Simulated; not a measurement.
# In2Rb, revPBE with spin-orbit coupling: a self-consistent calculation at fixed positions

Program: an electronic-structure code (development build), plane waves with its own PAW datasets. The cell is a known structure type with other elements put in, at an estimated volume. It was generated, and needn't be a real material.

## Input

Lengths are in Å, energies in eV and positions fractional. Keys for the starting density, mixing and convergence are left out.

```yaml
crystal:
  lattice:
    - [4.517447, 0.0, 0.0]
    - [-2.258724, 3.912227, 0.0]
    - [0.0, 0.0, 4.870373]
  atoms:
    - { symbol: In, position: [0.3333, 0.6667, 0.5] }
    - { symbol: In, position: [0.6666, 0.3333, 0.5] }
    - { symbol: Rb, position: [0.0, 0.0, 0.0] }
kpoints:
  mp_grid: { grid: [5, 5, 4], shift: [0.0, 0.0, 0.5] }
magnetization:
  noncollinear: true
  spin_orbit: true
scf:
  occupations: { method: fermi_dirac }
hamiltonian:
  pseudopotentials: { kind: paw_fr }
  xc: revpbe
basis:
  ecutwfc: 420
```

## Result

- Free energy: -14482.9982 eV per cell, -4827.6661 eV per atom (its zero depends on the PAW datasets)
- Energy extrapolated to zero smearing: -14482.9570 eV per cell
- Valence electrons: 35
- k-points at the start of the run: 18
- Spin: spinor wavefunctions, with every site's spin moment under 0.01 μB

Electrons near each atom are the smooth valence density's integral over a sphere (radii in Å: In 1.40, Rb 1.40). The spheres may overlap, only waves up to 11 Å⁻¹ are summed, and the values aren't ionic charges.

| Atom | Electrons |
|---|---|
| In 1 | 11.73 |
| In 2 | 11.73 |
| Rb 3 | 7.53 |

Long-wave Fourier components of the smooth valence density, as its integral over the cell times exp(-iG·r), in electrons:

| h k l | d, Å | Re | Im |
|---|---|---|---|
| 0 0 1 | 4.870 | -14.3 | 0.00 |
| 0 1 0 | 3.912 | -3.70 | 0.00 |
| 1 0 0 | 3.912 | -3.71 | 0.00 |
| 1 -1 0 | 3.912 | -3.71 | 0.00 |
| 0 1 1 | 3.050 | 11.9 | 0.00 |
| 0 1 -1 | 3.050 | 11.9 | 0.00 |
| 1 0 1 | 3.050 | 11.9 | 0.00 |
| 1 0 -1 | 3.050 | 11.9 | 0.00 |
| 1 -1 1 | 3.050 | 11.9 | 0.00 |
| 1 -1 -1 | 3.050 | 11.9 | 0.00 |
| 0 0 2 | 2.435 | 15.2 | 0.00 |
| 1 1 0 | 2.259 | 13.6 | 0.00 |
| 1 -2 0 | 2.259 | 13.6 | 0.00 |
| 2 -1 0 | 2.259 | 13.6 | 0.01 |

This state isn't known to be the ground state.
